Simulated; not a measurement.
# Li2SnTl, r2SCAN: a self-consistent calculation at fixed positions

Program: an electronic-structure code (development build), plane waves with its own PAW datasets. The cell is a known structure type with other elements put in, at an estimated volume, with no exact symmetry. It was generated, and needn't be a real material.

## Input

Lengths are in Å, energies in eV and positions fractional. Keys for the starting density, mixing and convergence are left out.

```yaml
crystal:
  lattice:
    - [-2.41e-05, 3.43680946, 3.4853222]
    - [3.46256987, 0.00968187, 3.47561624]
    - [3.45992826, 3.42446189, 0.01232247]
  atoms:
    - { symbol: Li, position: [0.243796, 0.250845, 0.209276] }
    - { symbol: Li, position: [0.704097, 0.821868, 0.739126] }
    - { symbol: Sn, position: [0.529892, 0.458235, 0.500446] }
    - { symbol: Tl, position: [0.024622, 0.981885, 0.010424] }
kpoints:
  mp_grid: { grid: [5, 5, 5], shift: [0.0, 0.0, 0.5] }
magnetization:
  spin_polarized: false
scf:
  occupations: { method: fermi_dirac }
  lower_state_search: "off"
hamiltonian:
  pseudopotentials: { kind: paw }
  xc: r2scan
basis:
  ecutwfc: 500
```

## Result

- Free energy: -17908.4139 eV per cell, -4477.1035 eV per atom (its zero depends on the PAW datasets)
- Energy extrapolated to zero smearing: -17908.3960 eV per cell
- Valence electrons: 33
- k-points at the start of the run: 63
- Spin: not polarised

Electrons near each atom are the smooth valence density's integral over a sphere (radii in Å: Li 1.40, Sn 1.40, Tl 1.40). The spheres may overlap, only waves up to 11 Å⁻¹ are summed, and the values aren't ionic charges.

| Atom | Electrons |
|---|---|
| Li 1 | 2.67 |
| Li 2 | 2.74 |
| Sn 3 | 12.24 |
| Tl 4 | 11.32 |

Long-wave Fourier components of the smooth valence density, as its integral over the cell times exp(-iG·r), in electrons:

| h k l | d, Å | Re | Im |
|---|---|---|---|
| 1 0 0 | 3.996 | -1.63 | 0.41 |
| 1 1 1 | 3.996 | -2.02 | -1.75 |
| 0 1 0 | 3.981 | 0.08 | -1.82 |
| 0 0 1 | 3.977 | -0.78 | -0.48 |
| 1 1 0 | 3.474 | 13.2 | 0.62 |
| 0 1 1 | 3.461 | 13.0 | 3.01 |
| 1 0 1 | 3.426 | 12.9 | -4.75 |
| 1 2 1 | 2.453 | 14.5 | 1.82 |
| 1 0 -1 | 2.451 | 15.0 | -1.69 |
| 2 1 1 | 2.447 | 14.9 | -1.30 |
| 1 -1 0 | 2.436 | 13.8 | -3.09 |
| 1 1 2 | 2.434 | 14.8 | 0.35 |
| 0 1 -1 | 2.432 | 14.5 | 1.43 |
| 2 2 1 | 2.096 | -0.49 | -1.39 |

This state isn't known to be the ground state.
